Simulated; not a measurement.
# Cs2Er2Hg2Rh6, PBE: a self-consistent calculation at fixed positions

Program: an electronic-structure code (development build), plane waves with its own PAW datasets. The cell is a known structure type with other elements put in, then strained and with its atoms displaced. It was generated, and needn't be a real material.

## Input

Lengths are in Å, energies in eV and positions fractional. Keys for the starting density, mixing and convergence are left out.

```yaml
crystal:
  lattice:
    - [3.994868, -0.022468, 0.019945]
    - [2.039755, -7.509837, 0.019294]
    - [-0.052318, 0.01298, -10.454558]
  atoms:
    - { symbol: Cs, position: [0.181763, 0.52523, 0.749595] }
    - { symbol: Cs, position: [0.743165, 0.493949, 0.248346] }
    - { symbol: Er, position: [0.989481, 0.022305, 0.497329] }
    - { symbol: Er, position: [0.009312, 0.010569, 0.028621] }
    - { symbol: Hg, position: [0.417127, 0.09771, 0.231353] }
    - { symbol: Hg, position: [0.612653, 0.932563, 0.753762] }
    - { symbol: Rh, position: [0.067167, 0.841773, 0.247234] }
    - { symbol: Rh, position: [0.949244, 0.135055, 0.755261] }
    - { symbol: Rh, position: [0.400675, 0.260816, 0.461116] }
    - { symbol: Rh, position: [0.554864, 0.780955, 0.960483] }
    - { symbol: Rh, position: [0.546134, 0.739249, 0.541974] }
    - { symbol: Rh, position: [0.368353, 0.22637, 0.03659] }
kpoints:
  mp_grid: { grid: [5, 3, 2], shift: [0.5, 0.0, 0.5] }
magnetization:
  spin_polarized: false
scf:
  occupations: { method: fermi_dirac }
  lower_state_search: "off"
hamiltonian:
  pseudopotentials: { kind: paw }
  xc: pbe
basis:
  ecutwfc: 420
```

## Result

- Free energy: -101548.6835 eV per cell, -8462.3903 eV per atom (its zero depends on the PAW datasets)
- Energy extrapolated to zero smearing: -101547.9671 eV per cell
- Valence electrons: 204
- k-points at the start of the run: 15
- Spin: not polarised

Electrons near each atom are the smooth valence density's integral over a sphere (radii in Å: Cs 1.40, Er 1.40, Hg 1.40, Rh 1.40). The spheres may overlap, only waves up to 11 Å⁻¹ are summed, and the values aren't ionic charges.

| Atom | Electrons |
|---|---|
| Cs 1 | 6.69 |
| Cs 2 | 6.70 |
| Er 3 | 20.13 |
| Er 4 | 20.43 |
| Hg 5 | 18.98 |
| Hg 6 | 18.92 |
| Rh 7 | 16.10 |
| Rh 8 | 16.24 |
| Rh 9 | 16.09 |
| Rh 10 | 16.16 |
| Rh 11 | 15.99 |
| Rh 12 | 16.48 |

Long-wave Fourier components of the smooth valence density, as its integral over the cell times exp(-iG·r), in electrons:

| h k l | d, Å | Re | Im |
|---|---|---|---|
| 0 0 1 | 10.454 | 3.35 | -3.41 |
| 0 1 0 | 7.498 | 79.8 | -5.06 |
| 0 1 -1 | 6.100 | 18.9 | 0.19 |
| 0 1 1 | 6.086 | -0.22 | 0.15 |
| 0 0 2 | 5.227 | 13.0 | -8.86 |
| 0 1 -2 | 4.293 | 4.12 | 3.44 |
| 0 1 2 | 4.283 | 2.47 | -10.6 |
| 1 1 0 | 3.871 | -1.53 | -2.89 |
| 1 0 0 | 3.849 | -8.63 | -7.36 |
| 0 2 0 | 3.749 | -0.19 | -10.4 |
| 1 1 -1 | 3.642 | -20.5 | -0.54 |
| 1 0 -1 | 3.623 | 23.7 | -2.77 |
| 1 1 1 | 3.618 | 2.69 | -4.97 |
| 1 0 1 | 3.602 | -22.9 | -4.72 |

This state isn't known to be the ground state.
